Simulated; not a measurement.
# Se3Sn4, PBE: a self-consistent calculation at fixed positions

Program: an electronic-structure code (development build), plane waves with its own PAW datasets. The cell is a crystal's, with a point defect. It was generated, and needn't be a real material.

## Input

Lengths are in Å, energies in eV and positions fractional. Keys for the starting density, mixing and convergence are left out.

```yaml
crystal:
  lattice:
    - [11.487701, -0.220104, 0.031072]
    - [-0.081034, 4.121863, 0.039039]
    - [0.012131, 0.041398, 4.448829]
  atoms:
    - { symbol: Se, position: [0.632194, 0.741684, 0.975845] }
    - { symbol: Se, position: [0.348188, 0.284511, 0.014959] }
    - { symbol: Se, position: [0.139405, 0.755328, 0.512319] }
    - { symbol: Sn, position: [0.117285, 0.261443, 0.093284] }
    - { symbol: Sn, position: [0.380389, 0.774583, 0.620424] }
    - { symbol: Sn, position: [0.617215, 0.256403, 0.391811] }
    - { symbol: Sn, position: [0.886683, 0.770389, 0.888455] }
kpoints:
  mp_grid: { grid: [2, 5, 4], shift: [0.0, 0.5, 0.0] }
magnetization:
  spin_polarized: false
scf:
  occupations: { method: fermi_dirac }
  lower_state_search: "off"
hamiltonian:
  pseudopotentials: { kind: paw }
  xc: pbe
basis:
  ecutwfc: 420
```

## Result

- Free energy: -40505.2223 eV per cell, -5786.4603 eV per atom (its zero depends on the PAW datasets)
- Energy extrapolated to zero smearing: -40505.1830 eV per cell
- Valence electrons: 104
- k-points at the start of the run: 22
- Spin: not polarised

Electrons near each atom are the smooth valence density's integral over a sphere (radii in Å: Se 1.40, Sn 1.40). The spheres may overlap, only waves up to 11 Å⁻¹ are summed, and the values aren't ionic charges.

| Atom | Electrons |
|---|---|
| Se 1 | 14.96 |
| Se 2 | 15.04 |
| Se 3 | 14.98 |
| Sn 4 | 12.12 |
| Sn 5 | 12.10 |
| Sn 6 | 12.03 |
| Sn 7 | 11.94 |

Long-wave Fourier components of the smooth valence density, as its integral over the cell times exp(-iG·r), in electrons:

| h k l | d, Å | Re | Im |
|---|---|---|---|
| 1 0 0 | 11.481 | -9.15 | -13.5 |
| 2 0 0 | 5.740 | -3.73 | -14.7 |
| 0 0 1 | 4.448 | 14.0 | 3.36 |
| 1 0 1 | 4.156 | -1.52 | 8.37 |
| 1 0 -1 | 4.139 | -0.16 | 7.44 |
| 0 1 0 | 4.119 | -1.28 | 12.9 |
| 1 -1 0 | 3.926 | 11.2 | -5.52 |
| 1 1 0 | 3.830 | -7.39 | 8.22 |
| 3 0 0 | 3.827 | 11.9 | -1.36 |
| 2 0 1 | 3.526 | -21.3 | 11.2 |
| 2 0 -1 | 3.506 | 16.8 | 10.6 |
| 2 -1 0 | 3.410 | 2.24 | 0.55 |
| 2 1 0 | 3.287 | -0.02 | 2.04 |
| 0 1 1 | 3.051 | -27.6 | -8.79 |

This state isn't known to be the ground state.
